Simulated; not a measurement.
# Yb4Ge4Ir2, PBE: a self-consistent calculation at fixed positions

Program: an electronic-structure code (development build), plane waves with its own PAW datasets. The cell is strained, with displaced atoms. It was generated, and needn't be a real material.

## Input

Lengths are in Å, energies in eV and positions fractional. Keys for the starting density, mixing and convergence are left out.

```yaml
crystal:
  lattice:
    - [0.020608, 4.196918, 0.017742]
    - [5.246232, -2.073428, 0.069067]
    - [-0.746496, 2.057612, -9.075853]
  atoms:
    - { symbol: Yb, position: [0.175269, 0.2571, 0.888034] }
    - { symbol: Yb, position: [0.80072, 0.723662, 0.110883] }
    - { symbol: Ge, position: [0.35767, 0.254517, 0.55022] }
    - { symbol: Ge, position: [0.646169, 0.737467, 0.444869] }
    - { symbol: Ge, position: [0.466572, 0.839372, 0.884676] }
    - { symbol: Ge, position: [0.530413, 0.166225, 0.113675] }
    - { symbol: Ir, position: [0.281084, 0.877668, 0.341794] }
    - { symbol: Ir, position: [0.736604, 0.127931, 0.661096] }
    - { symbol: Yb, position: [0.011557, 0.68974, 0.672561] }
    - { symbol: Yb, position: [0.980444, 0.315161, 0.335766] }
kpoints:
  mp_grid: { grid: [5, 4, 2], shift: [0.5, 0.0, 0.5] }
magnetization:
  spin_polarized: false
scf:
  occupations: { method: fermi_dirac }
  lower_state_search: "off"
hamiltonian:
  pseudopotentials: { kind: paw }
  xc: pbe
basis:
  ecutwfc: 420
```

## Result

- Free energy: -96237.9609 eV per cell, -9623.7961 eV per atom (its zero depends on the PAW datasets)
- Energy extrapolated to zero smearing: -96237.6848 eV per cell
- Valence electrons: 186
- k-points at the start of the run: 20
- Spin: not polarised

Electrons near each atom are the smooth valence density's integral over a sphere (radii in Å: Yb 1.40, Ge 1.40, Ir 1.40). The spheres may overlap, only waves up to 11 Å⁻¹ are summed, and the values aren't ionic charges.

| Atom | Electrons |
|---|---|
| Yb 1 | 22.10 |
| Yb 2 | 22.09 |
| Ge 3 | 13.28 |
| Ge 4 | 13.26 |
| Ge 5 | 13.15 |
| Ge 6 | 13.11 |
| Ir 7 | 16.13 |
| Ir 8 | 16.11 |
| Yb 9 | 22.13 |
| Yb 10 | 22.13 |

Long-wave Fourier components of the smooth valence density, as its integral over the cell times exp(-iG·r), in electrons:

| h k l | d, Å | Re | Im |
|---|---|---|---|
| 0 0 1 | 9.072 | -9.81 | 0.58 |
| 0 1 0 | 5.232 | 11.1 | -0.64 |
| 0 1 -1 | 4.737 | 0.52 | -1.58 |
| 0 0 2 | 4.536 | -3.74 | 1.94 |
| 0 1 1 | 4.352 | 8.13 | 2.66 |
| 1 0 0 | 3.855 | 13.0 | 2.18 |
| 1 -1 1 | 3.820 | 14.2 | 0.45 |
| 1 0 1 | 3.785 | 4.52 | 3.68 |
| 1 -1 0 | 3.775 | -1.30 | -0.55 |
| 0 1 -2 | 3.606 | -17.6 | -3.36 |
| 1 0 -1 | 3.350 | -21.6 | -3.00 |
| 1 -1 2 | 3.311 | -20.4 | -1.81 |
| 0 1 2 | 3.273 | 17.5 | 0.02 |
| 1 -1 -1 | 3.226 | 15.4 | -0.41 |

This state isn't known to be the ground state.
